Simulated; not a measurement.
# Na4C2O6, RPBE: a self-consistent calculation at fixed positions

Program: an electronic-structure code (development build), plane waves with its own PAW datasets. The cell matches entry 9011304 of the Crystallography Open Database, at 0.968 times its volume per atom.

## Input

Lengths are in Å, energies in eV and positions fractional. Keys for the starting density, mixing and convergence are left out.

```yaml
crystal:
  lattice:
    - [4.4124623, 2.59454762, 0.0]
    - [4.4124623, -2.59454762, 0.0]
    - [1.17795925, 0.0, -5.86845613]
  atoms:
    - { symbol: Na, position: [0.0, 0.0, 0.0] }
    - { symbol: Na, position: [0.0, 0.0, 0.5] }
    - { symbol: Na, position: [0.67055, 0.67055, 0.25199] }
    - { symbol: Na, position: [0.32945, 0.32945, 0.74801] }
    - { symbol: C, position: [0.66446, 0.66446, 0.75086] }
    - { symbol: C, position: [0.33554, 0.33554, 0.24914] }
    - { symbol: O, position: [0.39543, 0.80775, 0.71465] }
    - { symbol: O, position: [0.19225, 0.60457, 0.28535] }
    - { symbol: O, position: [0.60457, 0.19225, 0.28535] }
    - { symbol: O, position: [0.80775, 0.39543, 0.71465] }
    - { symbol: O, position: [0.78987, 0.78987, 0.82243] }
    - { symbol: O, position: [0.21013, 0.21013, 0.17757] }
kpoints:
  mp_grid: { grid: [4, 4, 3], shift: [0.0, 0.0, 0.0] }
magnetization:
  spin_polarized: false
scf:
  occupations: { method: cold, width: 0.0245 }
  lower_state_search: "off"
hamiltonian:
  pseudopotentials: { kind: paw }
  xc: rpbe
basis:
  ecutwfc: 420
```

## Result

- Free energy: -9881.3185 eV per cell, -823.4432 eV per atom (its zero depends on the PAW datasets)
- Energy extrapolated to zero smearing: -9881.3185 eV per cell
- Valence electrons: 80
- k-points at the start of the run: 17
- Spin: not polarised

Electrons near each atom are the smooth valence density's integral over a sphere (radii in Å: Na 1.40, C 1.06, O 0.95). The spheres may overlap, only waves up to 11 Å⁻¹ are summed, and the values aren't ionic charges.

| Atom | Electrons |
|---|---|
| Na 1 | 8.48 |
| Na 2 | 8.49 |
| Na 3 | 8.24 |
| Na 4 | 8.24 |
| C 5 | 6.47 |
| C 6 | 6.47 |
| O 7 | 6.07 |
| O 8 | 6.07 |
| O 9 | 6.07 |
| O 10 | 6.07 |
| O 11 | 6.03 |
| O 12 | 6.03 |

Long-wave Fourier components of the smooth valence density, as its integral over the cell times exp(-iG·r), in electrons:

| h k l | d, Å | Re | Im |
|---|---|---|---|
| 0 0 1 | 5.869 | -0.17 | 0.00 |
| 0 1 0 | 4.450 | 3.13 | 0.00 |
| 1 0 0 | 4.450 | 3.13 | 0.00 |
| 1 1 0 | 4.326 | 1.16 | 0.00 |
| 1 1 1 | 3.864 | 1.66 | 0.00 |
| 0 1 1 | 3.732 | -1.37 | 0.00 |
| 1 0 1 | 3.732 | -1.37 | 0.00 |
| 0 1 -1 | 3.385 | 5.27 | 0.00 |
| 1 0 -1 | 3.385 | 5.27 | 0.00 |
| 1 1 -1 | 3.195 | -10.7 | 0.00 |
| 0 0 2 | 2.934 | -25.7 | 0.00 |
| 1 1 2 | 2.686 | 11.5 | 0.00 |
| 1 -1 0 | 2.595 | 22.3 | 0.00 |
| 0 1 2 | 2.572 | 16.7 | 0.00 |

This state isn't known to be the ground state.
